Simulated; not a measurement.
# N2In2, r2SCAN: a self-consistent calculation at fixed positions

Program: an electronic-structure code (development build), plane waves with its own PAW datasets. The cell is a crystal's, with a point defect. It was generated, and needn't be a real material.

## Input

Lengths are in Å, energies in eV and positions fractional. Keys for the starting density, mixing and convergence are left out.

```yaml
crystal:
  lattice:
    - [-2.315237, 0.012576, 2.260326]
    - [2.320197, -0.000168, 2.265285]
    - [-0.012744, 4.467789, 0.012408]
  atoms:
    - { symbol: "N", position: [0.98748, 0.000432, 0.49119] }
    - { symbol: In, position: [0.510963, 0.511778, 0.989299] }
    - { symbol: "N", position: [0.004805, 0.991798, 0.006999] }
    - { symbol: In, position: [0.491276, 0.492951, 0.489702] }
kpoints:
  mp_grid: { grid: [6, 6, 4], shift: [0.5, 0.0, 0.5] }
magnetization:
  spin_polarized: false
scf:
  occupations: { method: fermi_dirac }
  lower_state_search: "off"
hamiltonian:
  pseudopotentials: { kind: paw }
  xc: r2scan
basis:
  ecutwfc: 500
```

## Result

- Free energy: -11984.4160 eV per cell, -2996.1040 eV per atom (its zero depends on the PAW datasets)
- Energy extrapolated to zero smearing: -11984.3743 eV per cell
- Valence electrons: 36
- k-points at the start of the run: 72
- Spin: not polarised

Electrons near each atom are the smooth valence density's integral over a sphere (radii in Å: N 1.02, In 1.40). The spheres may overlap, only waves up to 11 Å⁻¹ are summed, and the values aren't ionic charges.

| Atom | Electrons |
|---|---|
| N 1 | 4.68 |
| In 2 | 12.24 |
| N 3 | 4.68 |
| In 4 | 12.23 |

Long-wave Fourier components of the smooth valence density, as its integral over the cell times exp(-iG·r), in electrons:

| h k l | d, Å | Re | Im |
|---|---|---|---|
| 0 0 1 | 4.468 | 0.00 | -0.38 |
| 0 1 0 | 3.242 | -8.95 | 0.41 |
| 1 0 0 | 3.235 | -8.93 | 0.28 |
| 1 0 1 | 2.630 | -0.03 | 0.17 |
| 0 1 1 | 2.624 | -0.03 | 0.62 |
| 0 1 -1 | 2.624 | 0.06 | 1.25 |
| 1 0 -1 | 2.610 | 0.06 | 0.80 |
| 1 -1 0 | 2.318 | 16.7 | 0.09 |
| 1 1 0 | 2.263 | 16.1 | -0.01 |
| 0 0 2 | 2.234 | 15.9 | 1.50 |
| 1 -1 1 | 2.062 | 0.00 | -0.56 |
| 1 -1 -1 | 2.053 | 0.00 | -0.18 |
| 1 1 1 | 2.023 | 0.07 | -1.46 |
| 1 1 -1 | 2.014 | -0.11 | -1.08 |

This state isn't known to be the ground state.
